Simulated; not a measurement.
# Fe2Ti2O6, PBE +U: a self-consistent calculation at fixed positions

Program: an electronic-structure code (development build), plane waves with its own PAW datasets. The cell matches entry 9006335 of the Crystallography Open Database, at 1.009 times its volume per atom.

## Input

Lengths are in Å, energies in eV and positions fractional. Keys for the starting density, mixing and convergence are left out.

```yaml
crystal:
  lattice:
    - [2.56963146, 1.48357655, 4.60098517]
    - [-2.56963146, 1.48357655, 4.60098517]
    - [0.0, -2.96715309, 4.60098517]
  atoms:
    - { symbol: Fe, position: [0.2871, 0.2871, 0.2871], spin: 4.0 }
    - { symbol: Fe, position: [0.7871, 0.7871, 0.7871], spin: -4.0 }
    - { symbol: Ti, position: [0.0, 0.0, 0.0], spin: 1.0 }
    - { symbol: Ti, position: [0.5, 0.5, 0.5], spin: -1.0 }
    - { symbol: O, position: [0.109, 0.3638, 0.7195] }
    - { symbol: O, position: [0.7195, 0.109, 0.3638] }
    - { symbol: O, position: [0.3638, 0.7195, 0.109] }
    - { symbol: O, position: [0.2195, 0.8638, 0.609] }
    - { symbol: O, position: [0.8638, 0.609, 0.2195] }
    - { symbol: O, position: [0.609, 0.2195, 0.8638] }
kpoints:
  mp_grid: { grid: [4, 4, 4], shift: [0.5, 0.5, 0.5] }
magnetization:
  spin_polarized: true
scf:
  occupations: { method: fermi_dirac, width: 0.0164 }
hamiltonian:
  pseudopotentials: { kind: paw }
  xc: pbe
  hubbard:
    projectors: all-electron-ortho-atomic
    sites:
      - { species: Fe, l: d, u_eff: 4.16 }
      - { species: Ti, l: d, u_eff: 4.77 }
basis:
  ecutwfc: 420
```

## Result

- Free energy: -17361.5443 eV per cell, -1736.1544 eV per atom (its zero depends on the PAW datasets)
- Energy extrapolated to zero smearing: -17361.5443 eV per cell
- Valence electrons: 92
- k-points at the start of the run: 32 (the crystal's symmetry wasn't imposed)
- Spin: collinear
- Total spin moment of the cell: about 0.0 μB

Electrons near each atom are the smooth valence density's integral over a sphere (radii in Å: Fe 1.40, Ti 1.40, O 0.95). The spheres may overlap, only waves up to 11 Å⁻¹ are summed, and the values aren't ionic charges. The spin moments are the program's own, from other spheres that don't overlap.

| Atom | Electrons | Spin moment, μB |
|---|---|---|
| Fe 1 | 15.49 | 3.38 |
| Fe 2 | 15.49 | -3.38 |
| Ti 3 | 11.75 | -0.03 |
| Ti 4 | 11.75 | 0.03 |
| O 5 | 5.78 | 0.01 |
| O 6 | 5.78 | 0.00 |
| O 7 | 5.78 | 0.00 |
| O 8 | 5.78 | 0.00 |
| O 9 | 5.78 | -0.01 |
| O 10 | 5.78 | 0.00 |

Long-wave Fourier components of the smooth valence density, as its integral over the cell times exp(-iG·r), in electrons:

| h k l | d, Å | Re | Im |
|---|---|---|---|
| 1 0 1 | 3.740 | -2.38 | 13.3 |
| 0 1 1 | 3.740 | -2.38 | 13.3 |
| 1 1 0 | 3.740 | -2.44 | 13.4 |
| 2 1 1 | 2.727 | 22.3 | -17.8 |
| 1 2 1 | 2.727 | 22.3 | -17.8 |
| 1 1 2 | 2.727 | 22.4 | -17.9 |
| 1 -1 0 | 2.570 | 21.6 | 0.00 |
| 0 1 -1 | 2.570 | 21.8 | 0.00 |
| 1 0 -1 | 2.570 | 21.8 | 0.00 |
| 2 1 2 | 2.346 | -0.02 | 0.02 |
| 1 2 2 | 2.346 | 0.02 | -0.02 |
| 2 2 2 | 2.300 | -8.23 | 4.21 |
| 2 0 1 | 2.244 | 16.0 | 6.09 |
| 0 2 1 | 2.244 | -16.0 | -6.09 |

This state isn't known to be the ground state.
